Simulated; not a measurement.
# I2Na2O4H8, a composed functional: a self-consistent calculation at fixed positions

Program: an electronic-structure code (development build), plane waves with its own PAW datasets. The cell is strained, with displaced atoms. It was generated, and needn't be a real material.

## Input

Lengths are in Å, energies in eV and positions fractional. Keys for the starting density, mixing and convergence are left out.

```yaml
crystal:
  lattice:
    - [5.880493, 2.1e-05, 2.7e-05]
    - [-2.92736, 6.369854, -0.000119]
    - [-1.025076, -3.053616, 6.245607]
  atoms:
    - { symbol: I, position: [0.123307, 0.879682, 0.226135] }
    - { symbol: I, position: [0.888924, 0.123777, 0.781754] }
    - { symbol: Na, position: [0.828369, 0.644334, 0.472045] }
    - { symbol: Na, position: [0.183167, 0.372437, 0.529173] }
    - { symbol: O, position: [0.382306, 0.522176, 0.30005] }
    - { symbol: O, position: [0.580004, 0.495664, 0.705479] }
    - { symbol: O, position: [0.200942, 0.714294, 0.707192] }
    - { symbol: O, position: [0.80631, 0.273973, 0.278541] }
    - { symbol: H, position: [0.350839, 0.835129, 0.726339] }
    - { symbol: H, position: [0.618735, 0.163874, 0.268179] }
    - { symbol: H, position: [0.21531, 0.752513, 0.84551] }
    - { symbol: H, position: [0.78061, 0.25034, 0.157074] }
    - { symbol: H, position: [0.274034, 0.387443, 0.148546] }
    - { symbol: H, position: [0.731457, 0.611044, 0.837187] }
    - { symbol: H, position: [0.348828, 0.650932, 0.292197] }
    - { symbol: H, position: [0.668841, 0.382107, 0.716847] }
kpoints:
  mp_grid: { grid: [4, 3, 3], shift: [0.0, 0.5, 0.5] }
magnetization:
  spin_polarized: false
scf:
  occupations: { method: fermi_dirac }
  lower_state_search: "off"
hamiltonian:
  pseudopotentials: { kind: paw }
  xc: { exchange: r2scan, correlation: pbe }
basis:
  ecutwfc: 500
```

## Result

- Free energy: -20440.5236 eV per cell, -1277.5327 eV per atom (its zero depends on the PAW datasets)
- Energy extrapolated to zero smearing: -20440.5236 eV per cell
- Valence electrons: 84
- k-points at the start of the run: 19
- Spin: not polarised

Electrons near each atom are the smooth valence density's integral over a sphere (radii in Å: I 1.40, Na 1.40, O 0.95, H 0.66). The spheres may overlap, only waves up to 11 Å⁻¹ are summed, and the values aren't ionic charges.

| Atom | Electrons |
|---|---|
| I 1 | 15.16 |
| I 2 | 15.15 |
| Na 3 | 8.33 |
| Na 4 | 8.48 |
| O 5 | 5.95 |
| O 6 | 5.89 |
| O 7 | 6.21 |
| O 8 | 6.18 |
| H 9 | 1.31 |
| H 10 | 0.92 |
| H 11 | 1.26 |
| H 12 | 1.66 |
| H 13 | 0.90 |
| H 14 | 1.03 |
| H 15 | 0.93 |
| H 16 | 0.72 |

Long-wave Fourier components of the smooth valence density, as its integral over the cell times exp(-iG·r), in electrons:

| h k l | d, Å | Re | Im |
|---|---|---|---|
| 0 0 1 | 6.246 | -15.6 | -0.10 |
| 0 1 0 | 5.723 | -4.28 | 0.97 |
| 0 1 -1 | 5.626 | 7.37 | -0.77 |
| 1 -1 0 | 5.327 | 3.26 | 2.06 |
| 1 0 0 | 5.038 | 20.7 | -2.23 |
| 1 0 -1 | 4.775 | 10.6 | 1.75 |
| 1 -1 1 | 4.171 | -23.0 | 1.87 |
| 1 -1 -1 | 3.944 | 12.0 | -1.97 |
| 0 1 1 | 3.519 | 22.2 | -2.47 |
| 0 1 -2 | 3.452 | -17.5 | -0.68 |
| 1 1 -1 | 3.440 | 11.1 | -1.90 |
| 1 0 1 | 3.406 | -10.3 | 0.91 |
| 1 -2 1 | 3.337 | -22.6 | 1.02 |
| 1 -2 0 | 3.294 | -34.2 | -2.17 |

This state isn't known to be the ground state.
